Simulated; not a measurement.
# Mn3Ni3As3, PBE: a self-consistent calculation at fixed positions

Program: an electronic-structure code (development build), plane waves with its own PAW datasets. The cell is a known structure type with other elements put in, then strained and with its atoms displaced. It was generated, and needn't be a real material.

## Input

Lengths are in Å, energies in eV and positions fractional. Keys for the starting density, mixing and convergence are left out.

```yaml
crystal:
  lattice:
    - [6.333398, 0.050067, 0.074496]
    - [-3.12334, 5.539704, 0.03441]
    - [0.041321, 0.045896, 3.571711]
  atoms:
    - { symbol: Mn, position: [0.576385, 0.980576, 0.540212] }
    - { symbol: Mn, position: [0.395005, 0.34972, 0.548757] }
    - { symbol: Mn, position: [0.021326, 0.648064, 0.557809] }
    - { symbol: Ni, position: [0.249668, 0.002059, 0.984486] }
    - { symbol: Ni, position: [0.762216, 0.743805, 0.009482] }
    - { symbol: Ni, position: [0.024654, 0.306964, 0.029594] }
    - { symbol: As, position: [0.006153, 0.005098, 0.492895] }
    - { symbol: As, position: [0.340842, 0.65688, 0.082701] }
    - { symbol: As, position: [0.655163, 0.309987, 0.973105] }
kpoints:
  mp_grid: { grid: [3, 3, 5], shift: [0.5, 0.5, 0.0] }
magnetization:
  spin_polarized: false
scf:
  occupations: { method: fermi_dirac }
  lower_state_search: "off"
hamiltonian:
  pseudopotentials: { kind: paw }
  xc: pbe
basis:
  ecutwfc: 420
```

## Result

- Free energy: -43782.9081 eV per cell, -4864.7676 eV per atom (its zero depends on the PAW datasets)
- Energy extrapolated to zero smearing: -43782.6471 eV per cell
- Valence electrons: 144
- k-points at the start of the run: 23
- Spin: not polarised

Electrons near each atom are the smooth valence density's integral over a sphere (radii in Å: Mn 1.40, Ni 1.38, As 1.40). The spheres may overlap, only waves up to 11 Å⁻¹ are summed, and the values aren't ionic charges.

| Atom | Electrons |
|---|---|
| Mn 1 | 14.42 |
| Mn 2 | 14.56 |
| Mn 3 | 14.51 |
| Ni 4 | 18.03 |
| Ni 5 | 17.77 |
| Ni 6 | 17.86 |
| As 7 | 14.59 |
| As 8 | 14.40 |
| As 9 | 14.40 |

Long-wave Fourier components of the smooth valence density, as the integral over the cell of the density times exp(-iG·r), in electrons:

| h k l | d, Å | Re | Im |
|---|---|---|---|
| 0 1 0 | 5.563 | 8.54 | 0.65 |
| 1 0 0 | 5.539 | 7.08 | -7.08 |
| 1 -1 0 | 5.467 | 6.20 | -6.89 |
| 0 0 1 | 3.570 | 20.4 | 4.16 |
| 1 1 0 | 3.221 | -5.81 | 0.06 |
| 1 -2 0 | 3.179 | 3.82 | -11.1 |
| 2 -1 0 | 3.166 | 5.59 | 5.29 |
| 1 0 1 | 3.047 | -1.54 | -0.45 |
| 0 1 1 | 3.040 | -5.18 | 0.75 |
| 1 -1 1 | 2.999 | 9.22 | 0.54 |
| 1 -1 -1 | 2.979 | -14.2 | 3.28 |
| 0 1 -1 | 2.970 | -11.9 | -4.19 |
| 1 0 -1 | 2.957 | 3.80 | 4.29 |
| 0 2 0 | 2.781 | -7.48 | 6.77 |

This state isn't known to be the ground state. Spin polarisation was switched off, and a magnetic state may lie much lower.
